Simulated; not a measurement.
# CuN2C2S2, PBE with spin-orbit coupling: a self-consistent calculation at fixed positions

Program: an electronic-structure code (development build), plane waves with its own PAW datasets. The cell is a known structure type with other elements put in, at an estimated volume. It was generated, and needn't be a real material.

## Input

Lengths are in Å, energies in eV and positions fractional. Keys for the starting density, mixing and convergence are left out.

```yaml
crystal:
  lattice:
    - [0.0, 3.796214, 0.0]
    - [5.431133, -1.898107, 0.0]
    - [1.778704, 0.0, -6.027924]
  atoms:
    - { symbol: Cu, position: [0.0, 0.0, 0.0], spin: 1, spin_axis: [0.28301, 0.0, -0.95912] }
    - { symbol: "N", position: [0.86201, 0.72402, 0.82944] }
    - { symbol: "N", position: [0.13799, 0.27598, 0.17056] }
    - { symbol: C, position: [0.7618, 0.5236, 0.7829] }
    - { symbol: C, position: [0.2382, 0.4764, 0.2171] }
    - { symbol: S, position: [0.6218, 0.2436, 0.739] }
    - { symbol: S, position: [0.3782, 0.7564, 0.261] }
kpoints:
  mp_grid: { grid: [5, 4, 3], shift: [0.5, 0.0, 0.5] }
magnetization:
  noncollinear: true
  spin_orbit: true
scf:
  occupations: { method: gaussian, width: 0.1809 }
hamiltonian:
  pseudopotentials: { kind: paw_fr }
  xc: pbe
basis:
  ecutwfc: 420
```

## Result

- Free energy: -9697.0767 eV per cell, -1385.2967 eV per atom (its zero depends on the PAW datasets)
- Energy extrapolated to zero smearing: -9697.0436 eV per cell
- Valence electrons: 49
- k-points at the start of the run: 31
- Spin: spinor wavefunctions
- Total spin moment of the cell: about (0.8, 0.0, -0.6) μB

Electrons near each atom are the smooth valence density's integral over a sphere (radii in Å: Cu 1.40, N 1.02, C 1.06, S 1.32). The spheres may overlap, only waves up to 11 Å⁻¹ are summed, and the values aren't ionic charges. The spin moments are the program's own, under a smooth weight round each atom that overlaps its neighbours', so an atom can show some of a neighbour's spin and they needn't add up to the total.

| Atom | Electrons | Spin moment (x, y, z), μB |
|---|---|---|
| Cu 1 | 18.36 | 0.34, -0.02, -0.26 |
| N 2 | 5.22 | 0.08, -0.01, -0.06 |
| N 3 | 5.22 | 0.08, -0.01, -0.06 |
| C 4 | 4.76 | 0.03, 0.00, -0.03 |
| C 5 | 4.76 | 0.03, 0.00, -0.03 |
| S 6 | 5.66 | 0.10, -0.01, -0.08 |
| S 7 | 5.66 | 0.10, -0.01, -0.08 |

Long-wave Fourier components of the smooth valence density, as the integral over the cell of the density times exp(-iG·r), in electrons:

| h k l | d, Å | Re | Im |
|---|---|---|---|
| 0 0 1 | 6.028 | 22.6 | 0.00 |
| 0 1 0 | 5.209 | 9.64 | 0.00 |
| 0 1 1 | 4.645 | 14.8 | 0.00 |
| 1 0 0 | 3.567 | 16.1 | 0.00 |
| 1 -1 0 | 3.567 | 16.1 | 0.00 |
| 0 1 -1 | 3.484 | 14.5 | 0.00 |
| 1 0 1 | 3.209 | 4.11 | 0.00 |
| 1 -1 -1 | 3.209 | 4.11 | 0.00 |
| 0 0 2 | 3.014 | 1.78 | 0.00 |
| 0 1 2 | 3.003 | 12.4 | 0.00 |
| 1 0 -1 | 2.947 | 28.7 | 0.00 |
| 1 -1 1 | 2.947 | 28.7 | 0.00 |
| 0 2 1 | 2.683 | 15.2 | 0.00 |
| 0 2 0 | 2.604 | 7.38 | 0.00 |

This state isn't known to be the ground state.
